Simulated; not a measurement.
# O6Cr2, LDA: a self-consistent calculation at fixed positions

Program: an electronic-structure code (development build), plane waves with its own PAW datasets. The cell is strained, with displaced atoms. It was generated, and needn't be a real material.

## Input

Lengths are in Å, energies in eV and positions fractional. Keys for the starting density, mixing and convergence are left out.

```yaml
crystal:
  lattice:
    - [2.45210793, 4.18753569, -0.04739673]
    - [2.47219484, -4.1987775, -0.02169466]
    - [0.08285485, 0.01724985, -5.76999648]
  atoms:
    - { symbol: O, position: [0.14246894, 0.45528806, 0.75587779] }
    - { symbol: O, position: [0.45434223, 0.13966725, 0.25302994] }
    - { symbol: Cr, position: [0.90660597, 0.10508542, 0.74893977] }
    - { symbol: Cr, position: [0.10480161, 0.89527005, 0.24674539] }
    - { symbol: O, position: [0.88135899, 0.88293604, 0.00151095] }
    - { symbol: O, position: [0.88547504, 0.88318742, 0.50242229] }
    - { symbol: O, position: [0.66163567, 0.21106358, 0.74659551] }
    - { symbol: O, position: [0.2206495, 0.66101507, 0.24858978] }
kpoints:
  mp_grid: { grid: [4, 4, 3], shift: [0.5, 0.5, 0.5] }
magnetization:
  spin_polarized: false
scf:
  occupations: { method: gaussian, width: 0.2239 }
  lower_state_search: "off"
hamiltonian:
  pseudopotentials: { kind: paw }
  xc: lda
basis:
  ecutwfc: 420
```

## Result

- Free energy: -9971.8254 eV per cell, -1246.4782 eV per atom (its zero depends on the PAW datasets)
- Energy extrapolated to zero smearing: -9971.8254 eV per cell
- Valence electrons: 64
- k-points at the start of the run: 24
- Spin: not polarised

Electrons near each atom are the smooth valence density's integral over a sphere (radii in Å: O 0.95, Cr 1.40). The spheres may overlap, only waves up to 11 Å⁻¹ are summed, and the values aren't ionic charges.

| Atom | Electrons |
|---|---|
| O 1 | 5.73 |
| O 2 | 5.72 |
| Cr 3 | 17.13 |
| Cr 4 | 17.10 |
| O 5 | 5.68 |
| O 6 | 5.68 |
| O 7 | 5.76 |
| O 8 | 5.78 |

Long-wave Fourier components of the smooth valence density, as its integral over the cell times exp(-iG·r), in electrons:

| h k l | d, Å | Re | Im |
|---|---|---|---|
| 0 0 1 | 5.768 | 0.20 | 0.04 |
| 0 1 0 | 4.254 | 21.8 | 0.92 |
| 1 0 0 | 4.237 | 21.9 | 0.15 |
| 1 -1 0 | 4.193 | 2.87 | 0.11 |
| 1 0 1 | 3.460 | -17.7 | 4.30 |
| 0 1 1 | 3.459 | 18.3 | -3.63 |
| 1 -1 1 | 3.402 | -24.3 | 0.78 |
| 0 1 -1 | 3.389 | -18.4 | 4.23 |
| 1 -1 -1 | 3.382 | 24.4 | -0.48 |
| 1 0 -1 | 3.370 | 18.0 | -4.85 |
| 0 0 2 | 2.884 | -26.3 | -0.48 |
| 1 1 0 | 2.461 | 15.9 | 16.4 |
| 1 -2 0 | 2.436 | 4.96 | -13.2 |
| 2 -1 0 | 2.426 | 5.92 | 13.4 |

This state isn't known to be the ground state.
